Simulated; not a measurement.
# CuY, PBE: a self-consistent calculation at fixed positions

Program: an electronic-structure code (development build), plane waves with its own PAW datasets. The cell is a known structure type with other elements put in, then strained and with its atoms displaced. It was generated, and needn't be a real material.

## Input

Lengths are in Å, energies in eV and positions fractional. Keys for the starting density, mixing and convergence are left out.

```yaml
crystal:
  lattice:
    - [3.273336, -0.038454, -0.052026]
    - [-0.038454, 3.310719, -0.029444]
    - [-0.052026, -0.029444, 3.35007]
  atoms:
    - { symbol: Cu, position: [0.993411, 0.005354, 0.980653] }
    - { symbol: "Y", position: [0.506969, 0.528903, 0.511921] }
kpoints:
  mp_grid: { grid: [6, 5, 5], shift: [0.5, 0.5, 0.5] }
magnetization:
  spin_polarized: false
scf:
  occupations: { method: fermi_dirac }
  lower_state_search: "off"
hamiltonian:
  pseudopotentials: { kind: paw }
  xc: pbe
basis:
  ecutwfc: 420
```

## Result

- Free energy: -10474.0589 eV per cell, -5237.0294 eV per atom (its zero depends on the PAW datasets)
- Energy extrapolated to zero smearing: -10474.0351 eV per cell
- Valence electrons: 30
- k-points at the start of the run: 75
- Spin: not polarised

Electrons near each atom are the smooth valence density's integral over a sphere (radii in Å: Cu 1.40, Y 1.40). The spheres may overlap, only waves up to 11 Å⁻¹ are summed, and the values aren't ionic charges.

| Atom | Electrons |
|---|---|
| Cu 1 | 18.65 |
| Y 2 | 9.07 |

Long-wave Fourier components of the smooth valence density, as its integral over the cell times exp(-iG·r), in electrons:

| h k l | d, Å | Re | Im |
|---|---|---|---|
| 0 0 1 | 3.348 | 9.26 | 2.31 |
| 0 1 0 | 3.310 | 9.46 | 0.56 |
| 1 0 0 | 3.271 | 9.36 | 0.89 |
| 1 0 -1 | 2.378 | 16.6 | -0.91 |
| 0 1 -1 | 2.376 | 16.5 | -2.39 |
| 1 -1 0 | 2.355 | 16.4 | 1.47 |
| 0 1 1 | 2.333 | 16.2 | 0.18 |
| 1 0 1 | 2.304 | 16.0 | 1.61 |
| 1 1 0 | 2.300 | 16.1 | -0.71 |
| 1 -1 -1 | 1.935 | 8.29 | -1.09 |
| 1 1 -1 | 1.927 | 8.19 | -0.83 |
| 1 -1 1 | 1.917 | 8.01 | 1.96 |
| 1 1 1 | 1.865 | 8.15 | 2.11 |
| 0 0 2 | 1.674 | 11.1 | 2.07 |

This state isn't known to be the ground state.
